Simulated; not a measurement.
# SmP, r2SCAN +U: a self-consistent calculation at fixed positions

Program: an electronic-structure code (development build), plane waves with its own PAW datasets. The cell is a known structure type with other elements put in, then strained and with its atoms displaced. It was generated, and needn't be a real material.

## Input

Lengths are in Å, energies in eV and positions fractional. Keys for the starting density, mixing and convergence are left out.

```yaml
crystal:
  lattice:
    - [0.016008, 2.789453, 2.829724]
    - [2.838311, -0.005131, 2.850863]
    - [2.80442, 2.776701, 0.02876]
  atoms:
    - { symbol: Sm, position: [0.007377, 0.00996, 0.012124] }
    - { symbol: P, position: [0.541409, 0.556919, 0.457429] }
kpoints:
  mp_grid: { grid: [6, 6, 6], shift: [0.0, 0.0, 0.0] }
magnetization:
  spin_polarized: false
scf:
  occupations: { method: tetrahedron }
hamiltonian:
  pseudopotentials: { kind: paw }
  xc: r2scan
  hubbard:
    projectors: all-electron-ortho-atomic
    sites: [{ species: P, l: p, u_eff: 1.05 }]
basis:
  ecutwfc: 500
```

## Result

- Free energy: -9014.4364 eV per cell, -4507.2182 eV per atom (its zero depends on the PAW datasets)
- Valence electrons: 21
- k-points at the start of the run: 112
- Spin: not polarised

Electrons near each atom are the smooth valence density's integral over a sphere (radii in Å: Sm 1.40, P 1.39). The spheres may overlap, only waves up to 11 Å⁻¹ are summed, and the values aren't ionic charges.

| Atom | Electrons |
|---|---|
| Sm 1 | 13.77 |
| P 2 | 4.75 |

Eigenvalues of the Hubbard occupation matrices (for one spin):

- P 2 3p: 0.61 0.61 0.64

Long-wave Fourier components of the smooth valence density, as the integral over the cell of the density times exp(-iG·r), in electrons:

| h k l | d, Å | Re | Im |
|---|---|---|---|
| 0 1 0 | 3.265 | 7.24 | 0.22 |
| 1 1 1 | 3.257 | 7.10 | -0.94 |
| 1 0 0 | 3.233 | 7.14 | 0.15 |
| 0 0 1 | 3.214 | 7.11 | -1.30 |
| 1 1 0 | 2.826 | 9.37 | -1.87 |
| 0 1 1 | 2.813 | 9.61 | -1.25 |
| 1 0 1 | 2.786 | 9.49 | -0.94 |
| 1 2 1 | 2.011 | 5.17 | -1.43 |
| 2 1 1 | 1.986 | 5.07 | -1.28 |
| 1 -1 0 | 1.986 | 5.26 | 0.11 |
| 0 1 -1 | 1.981 | 5.18 | -0.09 |
| 1 0 -1 | 1.976 | 5.17 | 0.01 |
| 1 1 2 | 1.973 | 5.00 | -1.30 |
| 2 2 1 | 1.710 | 3.59 | -1.14 |

This state isn't known to be the ground state. Spin polarisation was switched off, and a magnetic state may lie much lower.
